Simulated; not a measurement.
# Ag4H8S2, r2SCAN: a self-consistent calculation at fixed positions

Program: an electronic-structure code (development build), plane waves with its own PAW datasets. The cell is a slab in vacuum. It was generated, and needn't be a real material.

## Input

Lengths are in Å, energies in eV and positions fractional. Keys for the starting density, mixing and convergence are left out.

```yaml
crystal:
  lattice:
    - [8.075186, 0.0, 0.0]
    - [-0.106989, 5.638084, 0.0]
    - [0.0, 0.0, 20.17108958]
  atoms:
    - { symbol: Ag, position: [0.907197, 0.052709, 0.56597714] }
    - { symbol: Ag, position: [0.028655, 0.567041, 0.50103819] }
    - { symbol: Ag, position: [0.566447, 0.298773, 0.49546217] }
    - { symbol: Ag, position: [0.433864, 0.781637, 0.55349596] }
    - { symbol: H, position: [0.042897, 0.166318, 0.43596911] }
    - { symbol: H, position: [0.184169, 0.89875, 0.49204847] }
    - { symbol: H, position: [0.327689, 0.183383, 0.42139518] }
    - { symbol: H, position: [0.778543, 0.406559, 0.57860482] }
    - { symbol: H, position: [0.810697, 0.671196, 0.43023431] }
    - { symbol: H, position: [0.298139, 0.442177, 0.57032959] }
    - { symbol: H, position: [0.540681, 0.653748, 0.42774954] }
    - { symbol: H, position: [0.706452, 0.951721, 0.48617945] }
    - { symbol: S, position: [0.168222, 0.051416, 0.4402258] }
    - { symbol: S, position: [0.698471, 0.793395, 0.42849595] }
kpoints:
  mp_grid: { grid: [3, 3, 1], shift: [0.0, 0.5, 0.0] }
magnetization:
  spin_polarized: false
scf:
  occupations: { method: fermi_dirac }
  lower_state_search: "off"
hamiltonian:
  pseudopotentials: { kind: paw }
  xc: r2scan
efield:
  axis: 3
  dipole_correction: true
basis:
  ecutwfc: 500
```

## Result

- Free energy: -32341.1604 eV per cell, -2310.0829 eV per atom (its zero depends on the PAW datasets)
- Energy extrapolated to zero smearing: -32341.1330 eV per cell
- Valence electrons: 96
- k-points at the start of the run: 5
- Spin: not polarised

Electrons near each atom are the smooth valence density's integral over a sphere (radii in Å: Ag 1.40, H 0.66, S 1.32). The spheres may overlap, only waves up to 11 Å⁻¹ are summed, and the values aren't ionic charges.

| Atom | Electrons |
|---|---|
| Ag 1 | 17.82 |
| Ag 2 | 17.88 |
| Ag 3 | 17.87 |
| Ag 4 | 17.82 |
| H 5 | 0.89 |
| H 6 | 0.71 |
| H 7 | 0.60 |
| H 8 | 0.51 |
| H 9 | 0.99 |
| H 10 | 0.51 |
| H 11 | 0.62 |
| H 12 | 0.63 |
| S 13 | 5.85 |
| S 14 | 5.85 |

Long-wave Fourier components of the smooth valence density, as its integral over the cell times exp(-iG·r), in electrons:

| h k l | d, Å | Re | Im |
|---|---|---|---|
| 0 0 1 | 20.171 | -90.6 | 7.79 |
| 0 0 2 | 10.085 | 75.9 | -14.4 |
| 1 0 0 | 8.074 | 0.55 | 7.15 |
| 1 0 1 | 7.496 | -1.15 | -5.41 |
| 1 0 -1 | 7.496 | 0.65 | -7.52 |
| 0 0 3 | 6.724 | -55.6 | 18.7 |
| 1 0 2 | 6.303 | 1.00 | 3.04 |
| 1 0 -2 | 6.303 | -2.07 | 6.25 |
| 0 1 0 | 5.638 | 4.06 | 4.59 |
| 0 1 1 | 5.430 | -4.11 | 0.49 |
| 0 1 -1 | 5.430 | -0.39 | -8.20 |
| 1 0 3 | 5.167 | -0.16 | -0.95 |
| 1 0 -3 | 5.167 | 3.20 | -3.68 |
| 0 0 4 | 5.043 | 34.3 | -20.2 |

This state isn't known to be the ground state.
